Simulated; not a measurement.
# Hg4Os8, a composed functional: a self-consistent calculation at fixed positions

Program: an electronic-structure code (development build), plane waves with its own PAW datasets. The cell is a known structure type with other elements put in, then strained and with its atoms displaced. It was generated, and needn't be a real material.

## Input

Lengths are in Å, energies in eV and positions fractional. Keys for the starting density, mixing and convergence are left out.

```yaml
crystal:
  lattice:
    - [6.265193, 0.059119, -0.078393]
    - [0.04389, 4.650139, -0.004974]
    - [-0.110914, -0.009479, 8.799649]
  atoms:
    - { symbol: Hg, position: [0.30934, 0.239543, 0.123415] }
    - { symbol: Hg, position: [0.241984, 0.813949, 0.630263] }
    - { symbol: Hg, position: [0.710166, 0.29248, 0.377499] }
    - { symbol: Hg, position: [0.656428, 0.783382, 0.872854] }
    - { symbol: Os, position: [0.425384, 0.258743, 0.789714] }
    - { symbol: Os, position: [0.037503, 0.747032, 0.27891] }
    - { symbol: Os, position: [0.970499, 0.257316, 0.702526] }
    - { symbol: Os, position: [0.524924, 0.799478, 0.245164] }
    - { symbol: Os, position: [0.867024, 0.238155, 0.071982] }
    - { symbol: Os, position: [0.651991, 0.801905, 0.547848] }
    - { symbol: Os, position: [0.282588, 0.305588, 0.43407] }
    - { symbol: Os, position: [0.190861, 0.761387, 0.944514] }
kpoints:
  mp_grid: { grid: [3, 4, 2], shift: [0.0, 0.0, 0.0] }
magnetization:
  spin_polarized: false
scf:
  occupations: { method: fermi_dirac, width: 0.0767 }
  lower_state_search: "off"
hamiltonian:
  pseudopotentials: { kind: paw }
  xc: { exchange: { b88: 0.26, pbe: 0.74 }, correlation: pbe }
basis:
  ecutwfc: 420
```

## Result

- Free energy: -146430.2062 eV per cell, -12202.5172 eV per atom (its zero depends on the PAW datasets)
- Energy extrapolated to zero smearing: -146429.9669 eV per cell
- Valence electrons: 208
- k-points at the start of the run: 14
- Spin: not polarised

Electrons near each atom are the smooth valence density's integral over a sphere (radii in Å: Hg 1.40, Os 1.40). The spheres may overlap, only waves up to 11 Å⁻¹ are summed, and the values aren't ionic charges.

| Atom | Electrons |
|---|---|
| Hg 1 | 18.72 |
| Hg 2 | 18.74 |
| Hg 3 | 18.71 |
| Hg 4 | 18.58 |
| Os 5 | 14.36 |
| Os 6 | 14.20 |
| Os 7 | 14.21 |
| Os 8 | 14.40 |
| Os 9 | 14.23 |
| Os 10 | 14.42 |
| Os 11 | 14.37 |
| Os 12 | 14.29 |

Long-wave Fourier components of the smooth valence density, as its integral over the cell times exp(-iG·r), in electrons:

| h k l | d, Å | Re | Im |
|---|---|---|---|
| 0 0 1 | 8.798 | -3.20 | -2.91 |
| 1 0 0 | 6.263 | -15.2 | -12.0 |
| 1 0 -1 | 5.164 | -0.99 | -3.53 |
| 1 0 1 | 5.043 | 9.18 | -5.20 |
| 0 1 0 | 4.649 | 10.4 | -1.51 |
| 0 0 2 | 4.399 | -9.68 | 2.92 |
| 0 1 -1 | 4.114 | 17.4 | -7.67 |
| 0 1 1 | 4.108 | -10.3 | 6.15 |
| 1 1 0 | 3.767 | -5.41 | -6.99 |
| 1 -1 0 | 3.700 | -3.97 | 5.70 |
| 1 0 -2 | 3.643 | 24.9 | 15.9 |
| 1 0 2 | 3.558 | -22.1 | -12.7 |
| 1 1 -1 | 3.484 | -15.8 | 1.03 |
| 1 1 1 | 3.443 | 5.05 | 1.20 |

This state isn't known to be the ground state.
